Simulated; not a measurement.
# GdPbAu, a composed functional: a self-consistent calculation at fixed positions

Program: an electronic-structure code (development build), plane waves with its own PAW datasets. The cell is strained, with displaced atoms. It was generated, and needn't be a real material.

## Input

Lengths are in Å, energies in eV and positions fractional. Keys for the starting density, mixing and convergence are left out.

```yaml
crystal:
  lattice:
    - [-0.000859, 3.435763, 3.374609]
    - [3.447641, 0.016694, 3.357057]
    - [3.438298, 3.408867, 0.026037]
  atoms:
    - { symbol: Gd, position: [0.500852, 0.506646, 0.499451] }
    - { symbol: Pb, position: [0.998032, 0.999064, 0.007898] }
    - { symbol: Au, position: [0.234457, 0.246948, 0.268955] }
kpoints:
  mp_grid: { grid: [5, 5, 5], shift: [0.0, 0.0, 0.0] }
magnetization:
  spin_polarized: false
scf:
  occupations: { method: fermi_dirac }
  lower_state_search: "off"
hamiltonian:
  pseudopotentials: { kind: paw }
  xc: { exchange: rpbe, correlation: pbe }
basis:
  ecutwfc: 420
```

## Result

- Free energy: -34422.9505 eV per cell, -11474.3168 eV per atom (its zero depends on the PAW datasets)
- Energy extrapolated to zero smearing: -34422.5361 eV per cell
- Valence electrons: 51
- k-points at the start of the run: 63
- Spin: not polarised

Electrons near each atom are the smooth valence density's integral over a sphere (radii in Å: Gd 1.40, Pb 1.40, Au 1.40). The spheres may overlap, only waves up to 11 Å⁻¹ are summed, and the values aren't ionic charges.

| Atom | Electrons |
|---|---|
| Gd 1 | 15.87 |
| Pb 2 | 12.14 |
| Au 3 | 17.99 |

Long-wave Fourier components of the smooth valence density, as its integral over the cell times exp(-iG·r), in electrons:

| h k l | d, Å | Re | Im |
|---|---|---|---|
| 1 0 0 | 3.947 | -1.86 | -14.0 |
| 1 1 1 | 3.946 | -3.22 | 14.5 |
| 0 1 0 | 3.919 | -2.96 | -13.6 |
| 0 0 1 | 3.905 | -4.95 | -14.6 |
| 0 1 1 | 3.443 | 7.24 | 0.47 |
| 1 0 1 | 3.414 | 7.13 | -0.06 |
| 1 1 0 | 3.353 | 7.08 | -1.88 |
| 1 -1 0 | 2.428 | 23.6 | 1.08 |
| 1 1 2 | 2.421 | 23.5 | -1.93 |
| 2 1 1 | 2.408 | 23.3 | 0.36 |
| 1 2 1 | 2.405 | 23.3 | -0.71 |
| 1 0 -1 | 2.399 | 23.1 | 2.25 |
| 0 1 -1 | 2.377 | 22.9 | 1.18 |
| 1 -1 -1 | 2.072 | -3.97 | 7.24 |

This state isn't known to be the ground state.
